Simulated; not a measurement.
# CaAl2Ge2, r2SCAN: a self-consistent calculation at fixed positions

Program: an electronic-structure code (development build), plane waves with its own PAW datasets. The cell is a slab in vacuum. It was generated, and needn't be a real material.

## Input

Lengths are in Å, energies in eV and positions fractional. Keys for the starting density, mixing and convergence are left out.

```yaml
crystal:
  lattice:
    - [4.252878, 0.0, 0.0]
    - [-2.106167, -3.72783, 0.0]
    - [0.0, 0.0, 18.519358]
  atoms:
    - { symbol: Ca, position: [0.009462, 0.010247, 0.049217] }
    - { symbol: Al, position: [0.684354, 0.278265, 0.305995] }
    - { symbol: Al, position: [0.305497, 0.663813, 0.193784] }
    - { symbol: Ge, position: [0.667173, 0.299295, 0.158657] }
    - { symbol: Ge, position: [0.325534, 0.626934, 0.349144] }
kpoints:
  mp_grid: { grid: [5, 5, 1], shift: [0.0, 0.0, 0.0] }
magnetization:
  spin_polarized: false
scf:
  occupations: { method: fermi_dirac }
  lower_state_search: "off"
hamiltonian:
  pseudopotentials: { kind: paw }
  xc: r2scan
basis:
  ecutwfc: 500
```

## Result

- Free energy: -11507.7806 eV per cell, -2301.5561 eV per atom (its zero depends on the PAW datasets)
- Energy extrapolated to zero smearing: -11507.7245 eV per cell
- Valence electrons: 44
- k-points at the start of the run: 13
- Spin: not polarised

Electrons near each atom are the smooth valence density's integral over a sphere (radii in Å: Ca 1.40, Al 1.40, Ge 1.40). The spheres may overlap, only waves up to 11 Å⁻¹ are summed, and the values aren't ionic charges.

| Atom | Electrons |
|---|---|
| Ca 1 | 8.30 |
| Al 2 | 1.94 |
| Al 3 | 1.98 |
| Ge 4 | 13.12 |
| Ge 5 | 12.85 |

Long-wave Fourier components of the smooth valence density, as its integral over the cell times exp(-iG·r), in electrons:

| h k l | d, Å | Re | Im |
|---|---|---|---|
| 0 0 1 | 18.519 | 8.68 | -31.2 |
| 0 0 2 | 9.260 | -6.18 | -4.87 |
| 0 0 3 | 6.173 | 4.42 | -10.4 |
| 0 0 4 | 4.630 | -14.5 | -5.38 |
| 0 1 0 | 3.728 | -5.14 | -3.19 |
| 0 0 5 | 3.704 | 2.51 | 15.1 |
| 1 0 0 | 3.703 | -4.65 | -0.56 |
| 1 -1 0 | 3.686 | -5.72 | 2.44 |
| 0 1 1 | 3.655 | 5.83 | -2.44 |
| 0 1 -1 | 3.655 | 11.1 | -17.4 |
| 1 0 1 | 3.631 | 5.86 | 16.8 |
| 1 0 -1 | 3.631 | 5.95 | 2.59 |
| 1 -1 1 | 3.615 | 5.84 | -1.69 |
| 1 -1 -1 | 3.615 | 2.26 | -17.9 |

This state isn't known to be the ground state.
